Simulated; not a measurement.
# MgCNi3, a composed functional +U: a self-consistent calculation at fixed positions

Program: an electronic-structure code (development build), plane waves with its own PAW datasets. The cell is disordered. It was generated, and needn't be a real material.

## Input

Lengths are in Å, energies in eV and positions fractional. Keys for the starting density, mixing and convergence are left out.

```yaml
crystal:
  lattice:
    - [3.945648, 0.957622, -0.271995]
    - [-0.216493, 4.305455, 0.549687]
    - [-0.726525, -0.109554, 3.628556]
  atoms:
    - { symbol: Mg, position: [0.36763, 0.980731, 0.064764] }
    - { symbol: C, position: [0.563035, 0.341306, 0.508527] }
    - { symbol: Ni, position: [0.206075, 0.676431, 0.564758] }
    - { symbol: Ni, position: [0.885287, 0.177793, 0.239104] }
    - { symbol: Ni, position: [0.862689, 0.680716, 0.951671] }
kpoints:
  mp_grid: { grid: [5, 4, 5], shift: [0.0, 0.0, 0.5] }
magnetization:
  spin_polarized: false
scf:
  occupations: { method: fermi_dirac, width: 0.0614 }
  lower_state_search: "off"
hamiltonian:
  pseudopotentials: { kind: paw }
  xc: { exchange: { rpbe: 0.8, pbe: 0.2 }, correlation: pbe }
  hubbard:
    projectors: all-electron-ortho-atomic
    sites: [{ species: Ni, l: d, u_eff: 5.55 }]
basis:
  ecutwfc: 420
```

## Result

- Free energy: -19697.8249 eV per cell, -3939.5650 eV per atom (its zero depends on the PAW datasets)
- Energy extrapolated to zero smearing: -19697.8085 eV per cell
- Valence electrons: 68
- k-points at the start of the run: 51
- Spin: not polarised

Electrons near each atom are the smooth valence density's integral over a sphere (radii in Å: Mg 1.40, C 1.06, Ni 1.38). The spheres may overlap, only waves up to 11 Å⁻¹ are summed, and the values aren't ionic charges.

| Atom | Electrons |
|---|---|
| Mg 1 | 9.41 |
| C 2 | 3.38 |
| Ni 3 | 18.07 |
| Ni 4 | 18.02 |
| Ni 5 | 17.81 |

Eigenvalues of the Hubbard occupation matrices (for one spin):

- Ni 3 3d: 0.79 0.89 0.94 0.95 0.96
- Ni 4 3d: 0.80 0.92 0.92 0.94 0.95
- Ni 5 3d: 0.83 0.91 0.94 0.94 0.95

Long-wave Fourier components of the smooth valence density, as its integral over the cell times exp(-iG·r), in electrons:

| h k l | d, Å | Re | Im |
|---|---|---|---|
| 0 1 0 | 4.223 | -0.19 | 12.5 |
| 1 0 0 | 3.837 | 17.4 | 2.21 |
| 0 0 1 | 3.527 | 5.88 | -7.37 |
| 1 1 0 | 3.198 | 7.63 | 3.29 |
| 1 0 -1 | 3.073 | -5.55 | 21.6 |
| 0 1 1 | 2.947 | -12.1 | -10.4 |
| 1 -1 0 | 2.580 | -15.2 | -3.06 |
| 1 1 -1 | 2.523 | -12.8 | -0.81 |
| 0 1 -1 | 2.518 | 25.9 | 13.9 |
| 1 -1 -1 | 2.448 | -1.67 | -16.1 |
| 1 0 1 | 2.289 | 10.1 | 10.9 |
| 1 1 1 | 2.240 | -32.5 | -18.8 |
| 0 2 0 | 2.112 | -15.3 | -23.3 |
| 1 2 0 | 2.042 | -10.3 | -23.7 |

This state isn't known to be the ground state.
